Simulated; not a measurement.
# Ga2, a composed functional: a self-consistent calculation at fixed positions

Program: an electronic-structure code (development build), plane waves with its own PAW datasets. The cell is a known structure type with other elements put in, at an estimated volume. It was generated, and needn't be a real material.

## Input

Lengths are in Å, energies in eV and positions fractional. Keys for the starting density, mixing and convergence are left out.

```yaml
crystal:
  lattice:
    - [0.0, 2.804961, 2.804961]
    - [2.804961, 0.0, 2.804961]
    - [2.804961, 2.804961, 0.0]
  atoms:
    - { symbol: Ga, position: [0.0, 0.0, 0.0] }
    - { symbol: Ga, position: [0.25, 0.25, 0.25] }
kpoints:
  mp_grid: { grid: [3, 3, 3], shift: [0, 0, 0] }
magnetization:
  spin_polarized: false
scf:
  occupations: { method: fermi_dirac, width: 0.0143 }
hamiltonian:
  pseudopotentials: { kind: paw }
  xc: { preset: r2scan0, exx: 0.254 }
basis:
  ecutwfc: 500
```

## Result

The hybrid ran on the mesh above. Its free energy and density were then corrected to a 6×6×6 mesh, by adding the change that an r2SCAN run showed between the two meshes.

- Free energy: -7577.2435 eV per cell, -3788.6217 eV per atom (its zero depends on the PAW datasets)
- Valence electrons: 26
- k-points at the start of the run: 4
- Spin: not polarised

Electrons near each atom are the smooth valence density's integral over a sphere (radii in Å: Ga 1.40). The spheres may overlap, only waves up to 11 Å⁻¹ are summed, and the values aren't ionic charges.

| Atom | Electrons |
|---|---|
| Ga 1 | 12.10 |
| Ga 2 | 12.10 |

Long-wave Fourier components of the smooth valence density, as its integral over the cell times exp(-iG·r), in electrons:

| h k l | d, Å | Re | Im |
|---|---|---|---|
| 0 0 1 | 3.239 | 9.42 | -9.42 |
| 0 1 0 | 3.239 | 9.42 | -9.42 |
| 1 0 0 | 3.239 | 9.42 | -9.42 |
| 1 1 1 | 3.239 | 9.42 | 9.42 |
| 0 1 -1 | 1.983 | 13.8 | 0.00 |
| 1 0 -1 | 1.983 | 13.8 | 0.00 |
| 1 1 2 | 1.983 | 13.8 | 0.00 |
| 1 2 1 | 1.983 | 13.8 | 0.00 |
| 1 -1 0 | 1.983 | 13.8 | 0.00 |
| 2 1 1 | 1.983 | 13.8 | 0.00 |
| 0 1 2 | 1.692 | 6.02 | 6.02 |
| 0 2 1 | 1.692 | 6.02 | 6.02 |
| 1 0 2 | 1.692 | 6.02 | 6.02 |
| 1 1 -1 | 1.692 | 6.02 | -6.02 |

A later search on this cell and these settings reached a state 37 meV per atom lower, so the state above isn't the ground state.
